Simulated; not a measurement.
# Sb3TiPb2, a composed functional: a self-consistent calculation at fixed positions

Program: an electronic-structure code (development build), plane waves with its own PAW datasets. The cell is a known structure type with other elements put in, at an estimated volume. It was generated, and needn't be a real material.

## Input

Lengths are in Å, energies in eV and positions fractional. Keys for the starting density, mixing and convergence are left out.

```yaml
crystal:
  lattice:
    - [4.16136764, 0.0, 0.0]
    - [0.0, 4.16136764, 0.0]
    - [0.0, 0.0, 9.12018243]
  atoms:
    - { symbol: Sb, position: [0.5, 0.5, 0.0] }
    - { symbol: Ti, position: [0.0, 0.0, 0.0] }
    - { symbol: Pb, position: [0.0, 0.5, 0.734] }
    - { symbol: Pb, position: [0.5, 0.0, 0.266] }
    - { symbol: Sb, position: [0.0, 0.5, 0.382] }
    - { symbol: Sb, position: [0.5, 0.0, 0.618] }
kpoints:
  mp_grid: { grid: [4, 4, 2], shift: [0.0, 0.0, 0.5] }
magnetization:
  spin_polarized: false
scf:
  occupations: { method: cold, width: 0.0606 }
  lower_state_search: "off"
hamiltonian:
  pseudopotentials: { kind: paw }
  xc: { exchange: r2scan, correlation: pbe }
basis:
  ecutwfc: 500
```

## Result

- Free energy: -45836.6425 eV per cell, -7639.4404 eV per atom (its zero depends on the PAW datasets)
- Energy extrapolated to zero smearing: -45836.6396 eV per cell
- Valence electrons: 85
- k-points at the start of the run: 6
- Spin: not polarised

Electrons near each atom are the smooth valence density's integral over a sphere (radii in Å: Sb 1.40, Ti 1.40, Pb 1.40). The spheres may overlap, only waves up to 11 Å⁻¹ are summed, and the values aren't ionic charges.

| Atom | Electrons |
|---|---|
| Sb 1 | 13.20 |
| Ti 2 | 10.54 |
| Pb 3 | 12.06 |
| Pb 4 | 12.06 |
| Sb 5 | 12.99 |
| Sb 6 | 12.99 |

Long-wave Fourier components of the smooth valence density, as its integral over the cell times exp(-iG·r), in electrons:

| h k l | d, Å | Re | Im |
|---|---|---|---|
| 0 0 1 | 9.120 | 1.96 | 0.00 |
| 0 0 2 | 4.560 | 2.71 | 0.00 |
| 0 1 0 | 4.161 | -2.21 | 0.00 |
| 1 0 0 | 4.161 | -2.21 | 0.00 |
| 0 1 1 | 3.786 | -2.09 | -4.12 |
| 0 1 -1 | 3.786 | -2.09 | 4.12 |
| 1 0 1 | 3.786 | -2.09 | 4.12 |
| 1 0 -1 | 3.786 | -2.09 | -4.12 |
| 0 1 2 | 3.074 | -1.76 | -14.9 |
| 0 1 -2 | 3.074 | -1.76 | 14.9 |
| 1 0 2 | 3.074 | -1.76 | 14.9 |
| 1 0 -2 | 3.074 | -1.76 | -14.9 |
| 0 0 3 | 3.040 | 31.7 | 0.00 |
| 1 1 0 | 2.942 | -16.3 | 0.00 |

This state isn't known to be the ground state.
